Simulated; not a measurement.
# Mo6Pt2, a composed functional: a self-consistent calculation at fixed positions

Program: an electronic-structure code (development build), plane waves with its own PAW datasets. The cell is strained, with displaced atoms. It was generated, and needn't be a real material.

## Input

Lengths are in Å, energies in eV and positions fractional. Keys for the starting density, mixing and convergence are left out.

```yaml
crystal:
  lattice:
    - [4.994476, 0.05938, 0.062851]
    - [0.05938, 4.991815, 0.12731]
    - [0.062851, 0.12731, 4.99002]
  atoms:
    - { symbol: Mo, position: [0.257274, 0.976703, 0.497223] }
    - { symbol: Mo, position: [0.507906, 0.742826, 0.995079] }
    - { symbol: Mo, position: [0.76582, 0.999856, 0.493586] }
    - { symbol: Mo, position: [0.508247, 0.257735, 0.999889] }
    - { symbol: Mo, position: [0.01036, 0.517846, 0.744282] }
    - { symbol: Mo, position: [0.015868, 0.506631, 0.240438] }
    - { symbol: Pt, position: [0.993206, 0.991792, 0.988049] }
    - { symbol: Pt, position: [0.510479, 0.484343, 0.476028] }
kpoints:
  mp_grid: { grid: [4, 4, 4], shift: [0.5, 0.5, 0.5] }
magnetization:
  spin_polarized: false
scf:
  occupations: { method: fermi_dirac }
  lower_state_search: "off"
hamiltonian:
  pseudopotentials: { kind: paw }
  xc: { exchange: r2scan, correlation: pbe }
basis:
  ecutwfc: 500
```

## Result

- Free energy: -54872.2589 eV per cell, -6859.0324 eV per atom (its zero depends on the PAW datasets)
- Energy extrapolated to zero smearing: -54872.1630 eV per cell
- Valence electrons: 120
- k-points at the start of the run: 32
- Spin: not polarised

Electrons near each atom are the smooth valence density's integral over a sphere (radii in Å: Mo 1.40, Pt 1.40). The spheres may overlap, only waves up to 11 Å⁻¹ are summed, and the values aren't ionic charges.

| Atom | Electrons |
|---|---|
| Mo 1 | 12.83 |
| Mo 2 | 12.88 |
| Mo 3 | 12.85 |
| Mo 4 | 12.84 |
| Mo 5 | 12.85 |
| Mo 6 | 12.87 |
| Pt 7 | 17.34 |
| Pt 8 | 17.35 |

Long-wave Fourier components of the smooth valence density, as its integral over the cell times exp(-iG·r), in electrons:

| h k l | d, Å | Re | Im |
|---|---|---|---|
| 1 0 0 | 4.992 | 0.57 | 0.86 |
| 0 1 0 | 4.986 | -1.03 | 2.66 |
| 0 0 1 | 4.984 | 0.40 | -1.39 |
| 0 1 1 | 3.618 | 4.50 | 2.85 |
| 1 0 1 | 3.571 | 6.36 | 3.18 |
| 1 1 0 | 3.569 | 9.73 | 4.43 |
| 1 -1 0 | 3.488 | 6.70 | -1.95 |
| 1 0 -1 | 3.485 | 6.39 | -1.86 |
| 0 1 -1 | 3.439 | 6.67 | -1.76 |
| 1 1 1 | 2.978 | -0.81 | -0.18 |
| 1 -1 -1 | 2.883 | 0.93 | 2.29 |
| 1 -1 1 | 2.833 | 1.84 | 0.75 |
| 1 1 -1 | 2.831 | -0.98 | 1.40 |
| 2 0 0 | 2.496 | 30.0 | -1.92 |

This state isn't known to be the ground state.
